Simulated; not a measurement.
# Sr2O6Ti2, PBE +U: a self-consistent calculation at fixed positions

Program: an electronic-structure code (development build), plane waves with its own PAW datasets. The cell matches entry 2310687 of the Crystallography Open Database, at 0.961 times its volume per atom.

## Input

Lengths are in Å, energies in eV and positions fractional. Keys for the starting density, mixing and convergence are left out.

```yaml
crystal:
  lattice:
    - [-2.71900123, 2.71900123, 3.84636791]
    - [2.71900123, -2.71900123, 3.84636791]
    - [2.71900123, 2.71900123, -3.84636791]
  atoms:
    - { symbol: Sr, position: [0.75, 0.25, 0.5], spin: 0.0 }
    - { symbol: Sr, position: [0.25, 0.75, 0.5], spin: 0.0 }
    - { symbol: O, position: [0.25, 0.25, 0.0], spin: 0.0 }
    - { symbol: O, position: [0.75, 0.75, 0.0], spin: 0.0 }
    - { symbol: Ti, position: [0.0, 0.0, 0.0], spin: 1.0 }
    - { symbol: Ti, position: [0.5, 0.5, 0.0], spin: -1.0 }
    - { symbol: O, position: [0.7451, 0.2451, 0.9902], spin: 0.0 }
    - { symbol: O, position: [0.2451, 0.2549, 0.5], spin: 0.0 }
    - { symbol: O, position: [0.2549, 0.7549, 0.0098], spin: 0.0 }
    - { symbol: O, position: [0.7549, 0.7451, 0.5], spin: 0.0 }
kpoints:
  mp_grid: { grid: [4, 4, 5], shift: [0.0, 0.0, 0.5] }
magnetization:
  spin_polarized: true
scf:
  occupations: { method: cold, width: 0.038 }
hamiltonian:
  pseudopotentials: { kind: paw }
  xc: pbe
  hubbard:
    projectors: all-electron-ortho-atomic
    sites: [{ species: Ti, l: d, u_eff: 5.99 }]
total_charge: -1
basis:
  ecutwfc: 420
```

## Result

- Free energy: -15484.7820 eV per cell, -1548.4782 eV per atom (its zero depends on the PAW datasets)
- Energy extrapolated to zero smearing: -15484.7820 eV per cell
- Valence electrons: 81
- k-points at the start of the run: 42
- Spin: collinear
- Total spin moment of the cell: about -1.0 μB

Electrons near each atom are the smooth valence density's integral over a sphere (radii in Å: Sr 1.40, O 0.95, Ti 1.40). The spheres may overlap, only waves up to 11 Å⁻¹ are summed, and the values aren't ionic charges. The spin moments are the program's own, from other spheres that don't overlap.

| Atom | Electrons | Spin moment, μB |
|---|---|---|
| Sr 1 | 8.16 | 0.00 |
| Sr 2 | 8.16 | 0.00 |
| O 3 | 5.84 | 0.00 |
| O 4 | 5.84 | 0.00 |
| Ti 5 | 12.37 | -0.05 |
| Ti 6 | 12.50 | -0.64 |
| O 7 | 5.85 | 0.00 |
| O 8 | 5.85 | 0.01 |
| O 9 | 5.85 | 0.00 |
| O 10 | 5.85 | 0.01 |

Long-wave Fourier components of the smooth valence density, as its integral over the cell times exp(-iG·r), in electrons:

| h k l | d, Å | Re | Im |
|---|---|---|---|
| 0 1 0 | 4.441 | -0.12 | 0.00 |
| 0 1 -1 | 4.441 | -0.10 | 0.00 |
| 1 0 0 | 4.441 | -0.10 | 0.00 |
| 1 0 -1 | 4.441 | -0.12 | 0.00 |
| 1 1 -1 | 3.846 | 15.2 | 0.00 |
| 0 0 1 | 3.845 | 15.3 | 0.00 |
| 1 -1 0 | 3.845 | 15.3 | 0.00 |
| 0 2 -1 | 2.719 | 12.9 | 0.00 |
| 1 1 0 | 2.719 | 12.9 | 0.00 |
| 1 1 -2 | 2.719 | 12.9 | 0.00 |
| 2 0 -1 | 2.719 | 12.9 | 0.00 |
| 1 -1 1 | 2.719 | 12.8 | 0.00 |
| 1 -1 -1 | 2.719 | 13.1 | 0.00 |
| 1 2 -2 | 2.319 | -0.09 | 0.00 |

This state isn't known to be the ground state.
